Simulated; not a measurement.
# WBa2ZnO6, PBE: a self-consistent calculation at fixed positions

Program: an electronic-structure code (development build), plane waves with its own PAW datasets. The cell is a slab in vacuum. It was generated, and needn't be a real material.

## Input

Lengths are in Å, energies in eV and positions fractional. Keys for the starting density, mixing and convergence are left out.

```yaml
crystal:
  lattice:
    - [5.6669, 0.0, 0.0]
    - [-2.794197, 5.009132, 0.0]
    - [0.0, 0.0, 16.930677]
  atoms:
    - { symbol: W, position: [0.956325, 0.01784, 0.030701] }
    - { symbol: Ba, position: [0.626031, 0.341311, 0.0988] }
    - { symbol: Ba, position: [0.936096, 0.015468, 0.231167] }
    - { symbol: Zn, position: [0.329015, 0.715944, 0.163467] }
    - { symbol: O, position: [0.152102, 0.917566, 0.096819] }
    - { symbol: O, position: [0.934523, 0.53247, 0.242181] }
    - { symbol: O, position: [0.462804, 0.523175, 0.240213] }
    - { symbol: O, position: [0.66745, 0.884854, 0.094226] }
    - { symbol: O, position: [0.122847, 0.335209, 0.096201] }
    - { symbol: O, position: [0.478945, 0.062308, 0.243213] }
kpoints:
  mp_grid: { grid: [4, 4, 1], shift: [0.0, 0.5, 0.0] }
magnetization:
  spin_polarized: false
scf:
  occupations: { method: fermi_dirac }
  lower_state_search: "off"
hamiltonian:
  pseudopotentials: { kind: paw }
  xc: pbe
basis:
  ecutwfc: 420
```

## Result

- Free energy: -29002.3643 eV per cell, -2900.2364 eV per atom (its zero depends on the PAW datasets)
- Energy extrapolated to zero smearing: -29002.1705 eV per cell
- Valence electrons: 82
- k-points at the start of the run: 8
- Spin: not polarised

Electrons near each atom are the smooth valence density's integral over a sphere (radii in Å: W 1.40, Ba 1.40, Zn 1.40, O 0.95). The spheres may overlap, only waves up to 11 Å⁻¹ are summed, and the values aren't ionic charges.

| Atom | Electrons |
|---|---|
| W 1 | 13.08 |
| Ba 2 | 7.41 |
| Ba 3 | 7.39 |
| Zn 4 | 11.34 |
| O 5 | 5.71 |
| O 6 | 5.33 |
| O 7 | 5.38 |
| O 8 | 5.78 |
| O 9 | 5.63 |
| O 10 | 5.37 |

Long-wave Fourier components of the smooth valence density, as its integral over the cell times exp(-iG·r), in electrons:

| h k l | d, Å | Re | Im |
|---|---|---|---|
| 0 0 1 | 16.931 | 43.9 | -55.9 |
| 0 0 2 | 8.465 | -10.6 | -42.7 |
| 0 0 3 | 5.644 | -12.2 | -6.35 |
| 0 1 0 | 5.009 | 11.5 | 4.23 |
| 1 0 0 | 4.949 | 5.30 | -2.49 |
| 1 -1 0 | 4.916 | 4.90 | 8.75 |
| 0 1 1 | 4.803 | 16.9 | -0.89 |
| 0 1 -1 | 4.803 | 6.40 | 2.91 |
| 1 0 1 | 4.750 | 3.83 | 1.55 |
| 1 0 -1 | 4.750 | 11.8 | -3.25 |
| 1 -1 1 | 4.721 | 12.0 | 9.58 |
| 1 -1 -1 | 4.721 | 2.57 | 4.23 |
| 0 1 2 | 4.311 | 15.8 | -10.6 |
| 0 1 -2 | 4.311 | 6.30 | -0.62 |

This state isn't known to be the ground state.
